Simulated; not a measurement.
# Li2Sm2O4, r2SCAN: a self-consistent calculation at fixed positions

Program: an electronic-structure code (development build), plane waves with its own PAW datasets. The cell is a known structure type with other elements put in, at an estimated volume. It was generated, and needn't be a real material.

## Input

Lengths are in Å, energies in eV and positions fractional. Keys for the starting density, mixing and convergence are left out.

```yaml
crystal:
  lattice:
    - [0.0, 5.63435767, 0.0]
    - [-3.253001, 3.75623581, 5.31705523]
    - [0.0, 3.75623581, 5.31705523]
  atoms:
    - { symbol: Li, position: [0.0, 0.0, 0.5] }
    - { symbol: Li, position: [0.5, 0.5, 0.0] }
    - { symbol: Sm, position: [0.0, 0.0, 0.0], spin: 5.0 }
    - { symbol: Sm, position: [0.5, 0.5, 0.5], spin: 5.0 }
    - { symbol: O, position: [0.472, 0.0, 0.792] }
    - { symbol: O, position: [0.972, 0.5, 0.292] }
    - { symbol: O, position: [0.028, 0.5, 0.708] }
    - { symbol: O, position: [0.528, 0.0, 0.208] }
kpoints:
  mp_grid: { grid: [4, 6, 6], shift: [0.5, 0.0, 0.5] }
magnetization:
  spin_polarized: true
scf:
  occupations: { method: gaussian, width: 0.0255 }
hamiltonian:
  pseudopotentials: { kind: paw }
  xc: r2scan
basis:
  ecutwfc: 500
```

## Result

- Free energy: -19210.7747 eV per cell, -2401.3468 eV per atom (its zero depends on the PAW datasets)
- Energy extrapolated to zero smearing: -19210.7747 eV per cell
- Valence electrons: 62
- k-points at the start of the run: 72 (the crystal's symmetry wasn't imposed)
- Spin: collinear
- Total spin moment of the cell: about 10.0 μB

Electrons near each atom are the smooth valence density's integral over a sphere (radii in Å: Li 1.40, Sm 1.40, O 0.95). The spheres may overlap, only waves up to 11 Å⁻¹ are summed, and the values aren't ionic charges. The spin moments are the program's own, from other spheres that don't overlap.

| Atom | Electrons | Spin moment, μB |
|---|---|---|
| Li 1 | 2.55 | 0.00 |
| Li 2 | 2.55 | 0.00 |
| Sm 3 | 14.29 | 4.83 |
| Sm 4 | 14.29 | 4.82 |
| O 5 | 5.80 | -0.04 |
| O 6 | 5.80 | -0.05 |
| O 7 | 5.80 | -0.05 |
| O 8 | 5.80 | -0.04 |

Long-wave Fourier components of the smooth valence density, as its integral over the cell times exp(-iG·r), in electrons:

| h k l | d, Å | Re | Im |
|---|---|---|---|
| 0 1 1 | 5.317 | 26.5 | 0.00 |
| 1 0 1 | 2.774 | 11.0 | 0.00 |
| 1 2 1 | 2.774 | 11.0 | 0.00 |
| 2 1 1 | 2.774 | 11.0 | 0.00 |
| 0 2 2 | 2.659 | 4.31 | 0.00 |
| 1 1 0 | 2.656 | 2.24 | 0.00 |
| 1 -1 0 | 2.656 | 2.24 | 0.00 |
| 2 2 2 | 2.656 | 2.23 | 0.00 |
| 1 1 2 | 2.301 | 29.8 | 0.00 |
| 1 3 2 | 2.301 | 29.8 | 0.00 |
| 2 0 0 | 2.301 | 29.7 | 0.00 |
| 1 0 -1 | 2.112 | 2.46 | 0.00 |
| 1 -2 -1 | 2.112 | 2.46 | 0.00 |
| 2 3 3 | 2.112 | 2.46 | 0.00 |

This state isn't known to be the ground state. An open f shell has many self-consistent states, and a run often ends in a higher one.
